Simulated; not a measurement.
# Ru2Sn8Mg2, PBE: a self-consistent calculation at fixed positions

Program: an electronic-structure code (development build), plane waves with its own PAW datasets. The cell is strained, with displaced atoms. It was generated, and needn't be a real material.

## Input

Lengths are in Å, energies in eV and positions fractional. Keys for the starting density, mixing and convergence are left out.

```yaml
crystal:
  lattice:
    - [0.001771, 6.820029, 0.004418]
    - [6.821327, 0.001771, -0.007795]
    - [3.418009, 3.40724, -5.650927]
  atoms:
    - { symbol: Ru, position: [0.210026, 0.240457, 0.54555] }
    - { symbol: Ru, position: [0.757543, 0.757256, 0.475333] }
    - { symbol: Sn, position: [0.773004, 0.559529, 0.227491] }
    - { symbol: Sn, position: [0.508986, 0.988278, 0.275274] }
    - { symbol: Sn, position: [0.000955, 0.213589, 0.292401] }
    - { symbol: Sn, position: [0.215286, 0.770406, 0.257987] }
    - { symbol: Sn, position: [0.732112, 0.289106, 0.794651] }
    - { symbol: Sn, position: [0.991078, 0.805178, 0.681772] }
    - { symbol: Sn, position: [0.474402, 0.995656, 0.729215] }
    - { symbol: Sn, position: [0.339007, 0.517713, 0.698848] }
    - { symbol: Mg, position: [0.014976, 0.028673, 0.989533] }
    - { symbol: Mg, position: [0.510315, 0.529223, 0.96334] }
kpoints:
  mp_grid: { grid: [3, 3, 3], shift: [0.5, 0.0, 0.5] }
magnetization:
  spin_polarized: false
scf:
  occupations: { method: fermi_dirac }
  lower_state_search: "off"
hamiltonian:
  pseudopotentials: { kind: paw }
  xc: pbe
basis:
  ecutwfc: 420
```

## Result

- Free energy: -63797.5426 eV per cell, -5316.4619 eV per atom (its zero depends on the PAW datasets)
- Energy extrapolated to zero smearing: -63797.4718 eV per cell
- Valence electrons: 164
- k-points at the start of the run: 14
- Spin: not polarised

Electrons near each atom are the smooth valence density's integral over a sphere (radii in Å: Ru 1.40, Sn 1.40, Mg 1.40). The spheres may overlap, only waves up to 11 Å⁻¹ are summed, and the values aren't ionic charges.

| Atom | Electrons |
|---|---|
| Ru 1 | 14.96 |
| Ru 2 | 15.29 |
| Sn 3 | 12.27 |
| Sn 4 | 12.42 |
| Sn 5 | 12.30 |
| Sn 6 | 12.40 |
| Sn 7 | 12.35 |
| Sn 8 | 12.33 |
| Sn 9 | 12.27 |
| Sn 10 | 12.35 |
| Mg 11 | 9.21 |
| Mg 12 | 9.10 |

Long-wave Fourier components of the smooth valence density, as its integral over the cell times exp(-iG·r), in electrons:

| h k l | d, Å | Re | Im |
|---|---|---|---|
| 0 1 1 | 5.846 | 5.24 | -10.4 |
| 1 0 0 | 5.842 | 0.96 | 1.36 |
| 1 0 1 | 5.835 | -0.64 | -5.12 |
| 0 1 0 | 5.834 | 7.64 | 6.64 |
| 0 0 1 | 5.649 | -20.3 | 2.88 |
| 1 1 1 | 4.824 | 10.2 | 5.55 |
| 1 -1 0 | 4.822 | 14.3 | -3.67 |
| 1 -1 -1 | 3.672 | -10.4 | -11.2 |
| 1 1 2 | 3.670 | 3.79 | 9.29 |
| 1 1 0 | 3.667 | -1.19 | -9.76 |
| 1 -1 1 | 3.663 | -8.05 | 2.92 |
| 0 2 1 | 3.411 | 20.6 | -0.52 |
| 2 0 1 | 3.410 | 13.8 | 3.26 |
| 0 1 2 | 3.300 | 3.02 | 0.15 |

This state isn't known to be the ground state.
